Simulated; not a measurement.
# Co2Ag2, r2SCAN0: a self-consistent calculation at fixed positions

Program: an electronic-structure code (development build), plane waves with its own PAW datasets. The cell is a known structure type with other elements put in, at an estimated volume. It was generated, and needn't be a real material.

## Input

Lengths are in Å, energies in eV and positions fractional. Keys for the starting density, mixing and convergence are left out.

```yaml
crystal:
  lattice:
    - [1.74436, 3.021317, 0.0]
    - [-1.74436, 3.021317, 0.0]
    - [0.0, 0.0, 4.709421]
  atoms:
    - { symbol: Co, position: [0.0, 0.0, 0.0] }
    - { symbol: Co, position: [0.0, 0.0, 0.5] }
    - { symbol: Ag, position: [0.3333, 0.3334, 0.25] }
    - { symbol: Ag, position: [0.6666, 0.6667, 0.75] }
kpoints:
  mp_grid: { grid: [4, 4, 2], shift: [0, 0, 0] }
magnetization:
  spin_polarized: false
scf:
  occupations: { method: gaussian, width: 0.1131 }
hamiltonian:
  pseudopotentials: { kind: paw }
  xc: r2scan0
basis:
  ecutwfc: 500
```

## Result

The hybrid ran on the mesh above. Its free energy and density were then corrected to a 6×6×4 mesh, by adding the change that an r2SCAN run showed between the two meshes.

- Free energy: -25455.1500 eV per cell, -6363.7875 eV per atom (its zero depends on the PAW datasets)
- Valence electrons: 72
- k-points at the start of the run: 14
- Spin: not polarised

Electrons near each atom are the smooth valence density's integral over a sphere (radii in Å: Co 1.39, Ag 1.40). The spheres may overlap, only waves up to 11 Å⁻¹ are summed, and the values aren't ionic charges.

| Atom | Electrons |
|---|---|
| Co 1 | 17.58 |
| Co 2 | 17.58 |
| Ag 3 | 18.73 |
| Ag 4 | 18.73 |

Long-wave Fourier components of the smooth valence density, as its integral over the cell times exp(-iG·r), in electrons:

| h k l | d, Å | Re | Im |
|---|---|---|---|
| 1 0 0 | 3.021 | 12.8 | 0.00 |
| 0 1 0 | 3.021 | 12.8 | 0.00 |
| 1 1 0 | 3.021 | 12.8 | 0.00 |
| 1 0 1 | 2.543 | -19.0 | -0.01 |
| 1 0 -1 | 2.543 | 19.0 | 0.01 |
| 0 1 1 | 2.543 | -19.0 | 0.01 |
| 0 1 -1 | 2.543 | 19.0 | -0.01 |
| 1 1 1 | 2.543 | 19.0 | 0.00 |
| 1 1 -1 | 2.543 | -19.0 | 0.00 |
| 0 0 2 | 2.355 | 1.58 | 0.00 |
| 0 1 2 | 1.857 | 25.5 | 0.00 |
| 0 1 -2 | 1.857 | 25.5 | 0.00 |
| 1 0 2 | 1.857 | 25.5 | 0.00 |
| 1 0 -2 | 1.857 | 25.5 | 0.00 |

This state isn't known to be the ground state.
